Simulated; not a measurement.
# Au3PdPt4, LDA: a self-consistent calculation at fixed positions

Program: an electronic-structure code (development build), plane waves with its own PAW datasets. The cell is a crystal's, with a point defect. It was generated, and needn't be a real material.

## Input

Lengths are in Å, energies in eV and positions fractional. Keys for the starting density, mixing and convergence are left out.

```yaml
crystal:
  lattice:
    - [3.988341, 4.121643, 0.094007]
    - [-4.046554, 4.121327, 4.072256]
    - [3.948927, -3.990224, 3.840764]
  atoms:
    - { symbol: Au, position: [0.001705, 0.032131, 0.996976] }
    - { symbol: Pd, position: [0.001674, 0.486246, 0.492234] }
    - { symbol: Au, position: [0.484964, 0.732227, 0.241888] }
    - { symbol: Au, position: [0.490334, 0.26844, 0.785806] }
    - { symbol: Pt, position: [0.468349, 0.19692, 0.219373] }
    - { symbol: Pt, position: [0.458246, 0.742991, 0.764331] }
    - { symbol: Pt, position: [0.999439, 0.532341, 0.025971] }
    - { symbol: Pt, position: [0.961726, 0.985213, 0.479508] }
kpoints:
  mp_grid: { grid: [3, 3, 3], shift: [0.5, 0.0, 0.0] }
magnetization:
  spin_polarized: false
scf:
  occupations: { method: cold, width: 0.0149 }
  lower_state_search: "off"
hamiltonian:
  pseudopotentials: { kind: paw }
  xc: lda
basis:
  ecutwfc: 420
```

## Result

- Free energy: -94396.9358 eV per cell, -11799.6170 eV per atom (its zero depends on the PAW datasets)
- Energy extrapolated to zero smearing: -94396.9360 eV per cell
- Valence electrons: 147
- k-points at the start of the run: 14
- Spin: not polarised

Electrons near each atom are the smooth valence density's integral over a sphere (radii in Å: Au 1.40, Pd 1.40, Pt 1.40). The spheres may overlap, only waves up to 11 Å⁻¹ are summed, and the values aren't ionic charges.

| Atom | Electrons |
|---|---|
| Au 1 | 17.43 |
| Pd 2 | 16.69 |
| Au 3 | 17.42 |
| Au 4 | 17.43 |
| Pt 5 | 16.39 |
| Pt 6 | 16.37 |
| Pt 7 | 16.37 |
| Pt 8 | 16.37 |

Long-wave Fourier components of the smooth valence density, as its integral over the cell times exp(-iG·r), in electrons:

| h k l | d, Å | Re | Im |
|---|---|---|---|
| 0 1 0 | 6.620 | 1.43 | 0.80 |
| 0 0 1 | 6.374 | 9.81 | -5.29 |
| 1 0 0 | 5.734 | -0.20 | -6.26 |
| 0 1 -1 | 5.690 | -1.24 | -0.38 |
| 1 1 0 | 4.398 | 0.71 | 2.14 |
| 1 -1 0 | 4.273 | -1.59 | 3.41 |
| 1 0 1 | 4.267 | -6.24 | -8.44 |
| 1 0 -1 | 4.258 | -7.84 | -0.25 |
| 1 1 -1 | 4.086 | 4.68 | -10.3 |
| 1 -1 1 | 3.993 | 3.64 | -4.63 |
| 0 1 1 | 3.953 | 4.99 | -7.41 |
| 0 2 -1 | 3.475 | 4.57 | -9.22 |
| 0 1 -2 | 3.367 | -1.01 | -6.73 |
| 0 2 0 | 3.310 | 0.66 | -13.5 |

This state isn't known to be the ground state.
